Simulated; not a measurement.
# SrCrS2, a composed functional: a self-consistent calculation at fixed positions

Program: an electronic-structure code (development build), plane waves with its own PAW datasets. The cell is a known structure type with other elements put in, at an estimated volume. It was generated, and needn't be a real material.

## Input

Lengths are in Å, energies in eV and positions fractional. Keys for the starting density, mixing and convergence are left out.

```yaml
crystal:
  lattice:
    - [1.892212, 3.2774, 0.0]
    - [-1.892212, 3.2774, 0.0]
    - [0.0, -2.184933, 6.839876]
  atoms:
    - { symbol: Sr, position: [0.5, 0.5, 0.5] }
    - { symbol: Cr, position: [0.0, 0.0, 0.0] }
    - { symbol: S, position: [0.2655, 0.2655, 0.7965] }
    - { symbol: S, position: [0.7345, 0.7345, 0.2035] }
kpoints:
  mp_grid: { grid: [6, 6, 3], shift: [0.0, 0.0, 0.0] }
magnetization:
  spin_polarized: false
scf:
  occupations: { method: fermi_dirac }
  lower_state_search: "off"
hamiltonian:
  pseudopotentials: { kind: paw }
  xc: { exchange: r2scan, correlation: pbe }
basis:
  ecutwfc: 500
```

## Result

- Free energy: -8752.6861 eV per cell, -2188.1715 eV per atom (its zero depends on the PAW datasets)
- Energy extrapolated to zero smearing: -8752.5692 eV per cell
- Valence electrons: 36
- k-points at the start of the run: 34
- Spin: not polarised

Electrons near each atom are the smooth valence density's integral over a sphere (radii in Å: Sr 1.40, Cr 1.40, S 1.32). The spheres may overlap, only waves up to 11 Å⁻¹ are summed, and the values aren't ionic charges.

| Atom | Electrons |
|---|---|
| Sr 1 | 8.06 |
| Cr 2 | 12.93 |
| S 3 | 5.42 |
| S 4 | 5.42 |

Long-wave Fourier components of the smooth valence density, as its integral over the cell times exp(-iG·r), in electrons:

| h k l | d, Å | Re | Im |
|---|---|---|---|
| 0 0 1 | 6.840 | 7.54 | 0.00 |
| 0 0 2 | 3.420 | 9.80 | 0.00 |
| 0 1 0 | 3.236 | 4.16 | 0.00 |
| 1 0 0 | 3.236 | 4.16 | 0.00 |
| 1 1 -1 | 3.236 | 4.16 | 0.00 |
| 0 1 -1 | 3.122 | 8.81 | 0.00 |
| 1 0 -1 | 3.122 | 8.81 | 0.00 |
| 1 1 0 | 3.122 | 8.81 | 0.00 |
| 0 1 1 | 2.762 | 17.2 | 0.00 |
| 1 0 1 | 2.762 | 17.2 | 0.00 |
| 1 1 -2 | 2.762 | 17.2 | 0.00 |
| 0 1 -2 | 2.561 | 2.90 | 0.00 |
| 1 1 1 | 2.561 | 2.90 | 0.00 |
| 1 0 -2 | 2.561 | 2.90 | 0.00 |

This state isn't known to be the ground state.
